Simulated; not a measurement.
# OH2, a composed functional: a self-consistent calculation at fixed positions

Program: an electronic-structure code (development build), plane waves with its own PAW datasets. The system is an isolated atom, molecule or cluster in a periodic box.

## Input

Lengths are in Å, energies in eV and positions fractional. Keys for the starting density, mixing and convergence are left out.

```yaml
crystal:
  lattice:
    - [10.782006, 0.0, 0.0]
    - [0.0, 10.042663, 0.0]
    - [0.0, 0.0, 9.924905]
  atoms:
    - { symbol: O, position: [0.504605933, 0.512289412, 0.4722109] }
    - { symbol: H, position: [0.565326889, 0.466673863, 0.521252119] }
    - { symbol: H, position: [0.434673111, 0.533326137, 0.5277891] }
kpoints:
  mp_grid: { grid: [1, 1, 1], shift: [0.0, 0.0, 0.0] }
magnetization:
  spin_polarized: false
scf:
  occupations: { method: fermi_dirac }
  lower_state_search: "off"
hamiltonian:
  pseudopotentials: { kind: paw }
  xc: { exchange: r2scan, correlation: pbe }
basis:
  ecutwfc: 500
```

## Result

- Free energy: -600.5325 eV per cell, -200.1775 eV per atom (its zero depends on the PAW datasets)
- Energy extrapolated to zero smearing: -600.5325 eV per cell
- Valence electrons: 8
- k-points at the start of the run: 1
- Spin: not polarised

Electrons near each atom are the smooth valence density's integral over a sphere (radii in Å: O 0.95, H 0.66). The spheres may overlap, only waves up to 11 Å⁻¹ are summed, and the values aren't ionic charges.

| Atom | Electrons |
|---|---|
| O 1 | 6.04 |
| H 2 | 1.14 |
| H 3 | 1.08 |

Long-wave Fourier components of the smooth valence density, as its integral over the cell times exp(-iG·r), in electrons:

| h k l | d, Å | Re | Im |
|---|---|---|---|
| 1 0 0 | 10.782 | -7.67 | 0.19 |
| 0 1 0 | 10.043 | -7.67 | 0.50 |
| 0 0 1 | 9.925 | -7.60 | -0.92 |
| 1 1 0 | 7.349 | 7.41 | -0.66 |
| 1 -1 0 | 7.349 | 7.30 | 0.30 |
| 1 0 1 | 7.302 | 7.33 | 0.73 |
| 1 0 -1 | 7.302 | 7.26 | -1.09 |
| 0 1 1 | 7.059 | 7.36 | 0.42 |
| 0 1 -1 | 7.059 | 7.22 | -1.36 |
| 1 1 1 | 5.906 | -7.15 | -0.23 |
| 1 1 -1 | 5.906 | -6.94 | 1.49 |
| 1 -1 1 | 5.906 | -6.91 | -1.18 |
| 1 -1 -1 | 5.906 | -6.98 | 0.61 |
| 2 0 0 | 5.391 | 6.78 | -0.34 |

This state isn't known to be the ground state.
